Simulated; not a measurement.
# SnH4, PBE: a self-consistent calculation at fixed positions

Program: an electronic-structure code (development build), plane waves with its own PAW datasets. The system is an isolated atom, molecule or cluster in a periodic box.

## Input

Lengths are in Å, energies in eV and positions fractional. Keys for the starting density, mixing and convergence are left out.

```yaml
crystal:
  lattice:
    - [13.430164, 0.0, 0.0]
    - [0.0, 13.507351, 0.0]
    - [0.0, 0.0, 13.089953]
  atoms:
    - { symbol: Sn, position: [0.488316126, 0.506797372, 0.461435519] }
    - { symbol: H, position: [0.453964358, 0.399048903, 0.411773344] }
    - { symbol: H, position: [0.598657638, 0.542524488, 0.414332034] }
    - { symbol: H, position: [0.401342362, 0.600951097, 0.427259508] }
    - { symbol: H, position: [0.496820641, 0.500803422, 0.588226656] }
kpoints:
  mp_grid: { grid: [1, 1, 1], shift: [0.0, 0.0, 0.0] }
magnetization:
  spin_polarized: false
scf:
  occupations: { method: fermi_dirac }
  lower_state_search: "off"
hamiltonian:
  pseudopotentials: { kind: paw }
  xc: pbe
basis:
  ecutwfc: 420
```

## Result

- Free energy: -6086.2921 eV per cell, -1217.2584 eV per atom (its zero depends on the PAW datasets)
- Energy extrapolated to zero smearing: -6086.2921 eV per cell
- Valence electrons: 18
- k-points at the start of the run: 1
- Spin: not polarised

Electrons near each atom are the smooth valence density's integral over a sphere (radii in Å: Sn 1.40, H 0.66). The spheres may overlap, only waves up to 11 Å⁻¹ are summed, and the values aren't ionic charges.

| Atom | Electrons |
|---|---|
| Sn 1 | 12.65 |
| H 2 | 0.68 |
| H 3 | 0.67 |
| H 4 | 0.63 |
| H 5 | 0.68 |

Long-wave Fourier components of the smooth valence density, as its integral over the cell times exp(-iG·r), in electrons:

| h k l | d, Å | Re | Im |
|---|---|---|---|
| 0 1 0 | 13.507 | -17.0 | 0.87 |
| 1 0 0 | 13.430 | -17.0 | -1.30 |
| 0 0 1 | 13.090 | -16.5 | -4.19 |
| 1 1 0 | 9.524 | 16.2 | 0.41 |
| 1 -1 0 | 9.524 | 16.0 | 1.80 |
| 0 1 1 | 9.400 | 15.8 | 3.03 |
| 0 1 -1 | 9.400 | 15.4 | -4.66 |
| 1 0 1 | 9.374 | 15.3 | 5.06 |
| 1 0 -1 | 9.374 | 15.9 | -2.64 |
| 1 1 1 | 7.701 | -14.8 | -3.92 |
| 1 1 -1 | 7.701 | -15.0 | 3.17 |
| 1 -1 1 | 7.701 | -14.3 | -5.26 |
| 1 -1 -1 | 7.701 | -15.2 | 1.85 |
| 0 2 0 | 6.754 | 14.5 | -1.57 |

This state isn't known to be the ground state.
